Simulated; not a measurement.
# Be4AsP3, r2SCAN: a self-consistent calculation at fixed positions

Program: an electronic-structure code (development build), plane waves with its own PAW datasets. The cell is a crystal's, with a point defect. It was generated, and needn't be a real material.

## Input

Lengths are in Å, energies in eV and positions fractional. Keys for the starting density, mixing and convergence are left out.

```yaml
crystal:
  lattice:
    - [-4.76698, 0.039272, -0.016317]
    - [0.016317, -0.056205, 4.957983]
    - [2.352376, 4.923662, 2.430945]
  atoms:
    - { symbol: Be, position: [0.943484, 0.969301, 0.993262] }
    - { symbol: Be, position: [0.514269, 0.522473, 0.047644] }
    - { symbol: Be, position: [0.78661, 0.741638, 0.501371] }
    - { symbol: Be, position: [0.184976, 0.211448, 0.453922] }
    - { symbol: As, position: [0.716609, 0.264654, 0.498402] }
    - { symbol: P, position: [0.250836, 0.708098, 0.510707] }
    - { symbol: P, position: [0.038791, 0.420081, 0.046139] }
    - { symbol: P, position: [0.484941, 0.984238, 0.924031] }
kpoints:
  mp_grid: { grid: [4, 4, 4], shift: [0.5, 0.5, 0.5] }
magnetization:
  spin_polarized: false
scf:
  occupations: { method: methfessel_paxton, width: 0.0181 }
  lower_state_search: "off"
hamiltonian:
  pseudopotentials: { kind: paw }
  xc: r2scan
basis:
  ecutwfc: 500
```

## Result

- Free energy: -7512.2824 eV per cell, -939.0353 eV per atom (its zero depends on the PAW datasets)
- Energy extrapolated to zero smearing: -7512.2824 eV per cell
- Valence electrons: 38
- k-points at the start of the run: 32
- Spin: not polarised

Electrons near each atom are the smooth valence density's integral over a sphere (radii in Å: Be 1.31, As 1.40, P 1.39). The spheres may overlap, only waves up to 11 Å⁻¹ are summed, and the values aren't ionic charges.

| Atom | Electrons |
|---|---|
| Be 1 | 1.83 |
| Be 2 | 1.95 |
| Be 3 | 1.62 |
| Be 4 | 2.10 |
| As 5 | 14.15 |
| P 6 | 4.36 |
| P 7 | 4.49 |
| P 8 | 4.52 |

Long-wave Fourier components of the smooth valence density, as its integral over the cell times exp(-iG·r), in electrons:

| h k l | d, Å | Re | Im |
|---|---|---|---|
| 0 0 1 | 4.970 | -9.75 | 0.03 |
| 0 1 0 | 4.476 | -1.39 | -10.0 |
| 0 1 1 | 4.396 | 0.72 | 10.8 |
| 1 0 0 | 4.325 | -2.01 | 8.23 |
| 1 0 -1 | 4.271 | 2.01 | -7.33 |
| 1 -1 -1 | 3.447 | 8.62 | 5.59 |
| 1 1 0 | 3.425 | 8.61 | 0.68 |
| 1 -1 0 | 2.869 | -11.9 | -1.22 |
| 1 1 -1 | 2.825 | -12.3 | -1.58 |
| 1 1 1 | 2.815 | -12.5 | -2.12 |
| 1 -1 -2 | 2.797 | -11.6 | -0.89 |
| 0 1 -1 | 2.784 | 1.90 | 6.55 |
| 1 0 1 | 2.741 | 1.71 | -9.01 |
| 0 1 2 | 2.726 | -1.12 | -6.07 |

This state isn't known to be the ground state.
